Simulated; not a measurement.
# Rh2Hg4Ag2Y2, r2SCAN: a self-consistent calculation at fixed positions

Program: an electronic-structure code (development build), plane waves with its own PAW datasets. The cell is a stack of two films. It was generated, and needn't be a real material.

## Input

Lengths are in Å, energies in eV and positions fractional. Keys for the starting density, mixing and convergence are left out.

```yaml
crystal:
  lattice:
    - [3.980054, 0.034179, 0.073359]
    - [-0.027675, -3.389986, -0.015808]
    - [0.303647, 0.080811, 17.265792]
  atoms:
    - { symbol: Rh, position: [0.438184, 0.55657, 0.06932] }
    - { symbol: Rh, position: [0.445394, 0.553685, 0.343254] }
    - { symbol: Hg, position: [0.463435, 0.043955, 0.207364] }
    - { symbol: Hg, position: [0.461464, 0.05472, 0.479402] }
    - { symbol: Hg, position: [0.960673, 0.043989, 0.067903] }
    - { symbol: Hg, position: [0.93268, 0.03055, 0.343528] }
    - { symbol: Ag, position: [0.878962, 0.241179, 0.73694] }
    - { symbol: Ag, position: [0.866034, 0.243636, 0.942784] }
    - { symbol: "Y", position: [0.354441, 0.750667, 0.630913] }
    - { symbol: "Y", position: [0.373608, 0.732864, 0.837884] }
kpoints:
  mp_grid: { grid: [5, 5, 1], shift: [0.0, 0.0, 0.5] }
magnetization:
  spin_polarized: true
  magnetic_field: -4.94
scf:
  occupations: { method: fermi_dirac }
hamiltonian:
  pseudopotentials: { kind: paw }
  xc: r2scan
basis:
  ecutwfc: 500
```

## Result

- Free energy: -91067.6143 eV per cell, -9106.7614 eV per atom (its zero depends on the PAW datasets)
- Energy extrapolated to zero smearing: -91067.5292 eV per cell
- Valence electrons: 174
- k-points at the start of the run: 13
- Spin: collinear
- Total spin moment of the cell: about -0.1 μB

Electrons near each atom are the smooth valence density's integral over a sphere (radii in Å: Rh 1.40, Hg 1.40, Ag 1.40, Y 1.40). The spheres may overlap, only waves up to 11 Å⁻¹ are summed, and the values aren't ionic charges. The spin moments are the program's own, from other spheres that don't overlap.

| Atom | Electrons | Spin moment, μB |
|---|---|---|
| Rh 1 | 16.27 | 0.00 |
| Rh 2 | 16.33 | 0.00 |
| Hg 3 | 18.56 | 0.00 |
| Hg 4 | 18.62 | 0.00 |
| Hg 5 | 19.01 | 0.00 |
| Hg 6 | 18.83 | 0.00 |
| Ag 7 | 18.14 | 0.00 |
| Ag 8 | 18.27 | 0.00 |
| Y 9 | 8.78 | -0.04 |
| Y 10 | 8.76 | 0.00 |

Long-wave Fourier components of the smooth valence density, as its integral over the cell times exp(-iG·r), in electrons:

| h k l | d, Å | Re | Im |
|---|---|---|---|
| 0 0 1 | 17.257 | 13.0 | -24.9 |
| 0 0 2 | 8.628 | 1.85 | 8.80 |
| 0 0 3 | 5.752 | 22.2 | -27.1 |
| 0 0 4 | 4.314 | 1.56 | -12.6 |
| 1 0 0 | 3.978 | -13.4 | 4.71 |
| 1 0 1 | 3.907 | 11.8 | 32.0 |
| 1 0 -1 | 3.846 | 29.5 | -9.70 |
| 1 0 2 | 3.663 | -10.8 | 6.55 |
| 1 0 -2 | 3.564 | 8.57 | -8.88 |
| 0 0 5 | 3.451 | -20.3 | 7.90 |
| 0 1 0 | 3.389 | 31.2 | -22.5 |
| 0 1 -1 | 3.332 | -14.9 | 7.08 |
| 1 0 3 | 3.328 | 35.4 | 3.34 |
| 0 1 1 | 3.320 | -2.05 | -25.6 |

This state isn't known to be the ground state.
